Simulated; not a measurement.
# PdCs2P6, a composed functional: a self-consistent calculation at fixed positions

Program: an electronic-structure code (development build), plane waves with its own PAW datasets. The cell is a known structure type with other elements put in, at an estimated volume. It was generated, and needn't be a real material.

## Input

Lengths are in Å, energies in eV and positions fractional. Keys for the starting density, mixing and convergence are left out.

```yaml
crystal:
  lattice:
    - [0.0, 4.514687, 4.514687]
    - [4.514687, 0.0, 4.514687]
    - [4.514687, 4.514687, 0.0]
  atoms:
    - { symbol: Pd, position: [0.0, 0.0, 0.0] }
    - { symbol: Cs, position: [0.25, 0.25, 0.25] }
    - { symbol: Cs, position: [0.75, 0.75, 0.75] }
    - { symbol: P, position: [0.77, 0.23, 0.23] }
    - { symbol: P, position: [0.23, 0.77, 0.23] }
    - { symbol: P, position: [0.23, 0.77, 0.77] }
    - { symbol: P, position: [0.77, 0.23, 0.77] }
    - { symbol: P, position: [0.23, 0.23, 0.77] }
    - { symbol: P, position: [0.77, 0.77, 0.23] }
kpoints:
  mp_grid: { grid: [2, 2, 2], shift: [0, 0, 0] }
magnetization:
  spin_polarized: false
scf:
  occupations: { method: fermi_dirac }
hamiltonian:
  pseudopotentials: { kind: paw }
  xc: { exchange: pbe, correlation: pbe, exx: { coeff: 0.053 } }
basis:
  ecutwfc: 420
```

## Result

The hybrid ran on the mesh above. Its free energy and density were then corrected to a 4×4×4 mesh, by adding the change that a PBE run showed between the two meshes.

- Free energy: -22839.1705 eV per cell, -2537.6856 eV per atom (its zero depends on the PAW datasets)
- Valence electrons: 66
- k-points at the start of the run: 3
- Spin: not polarised

Electrons near each atom are the smooth valence density's integral over a sphere (radii in Å: Pd 1.40, Cs 1.40, P 1.39). The spheres may overlap, only waves up to 11 Å⁻¹ are summed, and the values aren't ionic charges.

| Atom | Electrons |
|---|---|
| Pd 1 | 19.27 |
| Cs 2 | 6.82 |
| Cs 3 | 6.82 |
| P 4 | 4.63 |
| P 5 | 4.63 |
| P 6 | 4.63 |
| P 7 | 4.63 |
| P 8 | 4.63 |
| P 9 | 4.63 |

Long-wave Fourier components of the smooth valence density, as its integral over the cell times exp(-iG·r), in electrons:

| h k l | d, Å | Re | Im |
|---|---|---|---|
| 0 0 1 | 5.213 | 17.9 | 0.00 |
| 0 1 0 | 5.213 | 17.9 | 0.00 |
| 1 0 0 | 5.213 | 17.9 | 0.00 |
| 1 1 1 | 5.213 | 17.9 | 0.00 |
| 0 1 1 | 4.515 | 10.2 | 0.00 |
| 1 0 1 | 4.515 | 10.2 | 0.00 |
| 1 1 0 | 4.515 | 10.2 | 0.00 |
| 1 2 1 | 3.192 | 15.1 | 0.00 |
| 2 1 1 | 3.192 | 15.1 | 0.00 |
| 0 1 -1 | 3.192 | 15.1 | 0.00 |
| 1 0 -1 | 3.192 | 15.1 | 0.00 |
| 1 1 2 | 3.192 | 15.1 | 0.00 |
| 1 -1 0 | 3.192 | 15.1 | 0.00 |
| 0 1 2 | 2.723 | 10.3 | 0.00 |

This state isn't known to be the ground state.
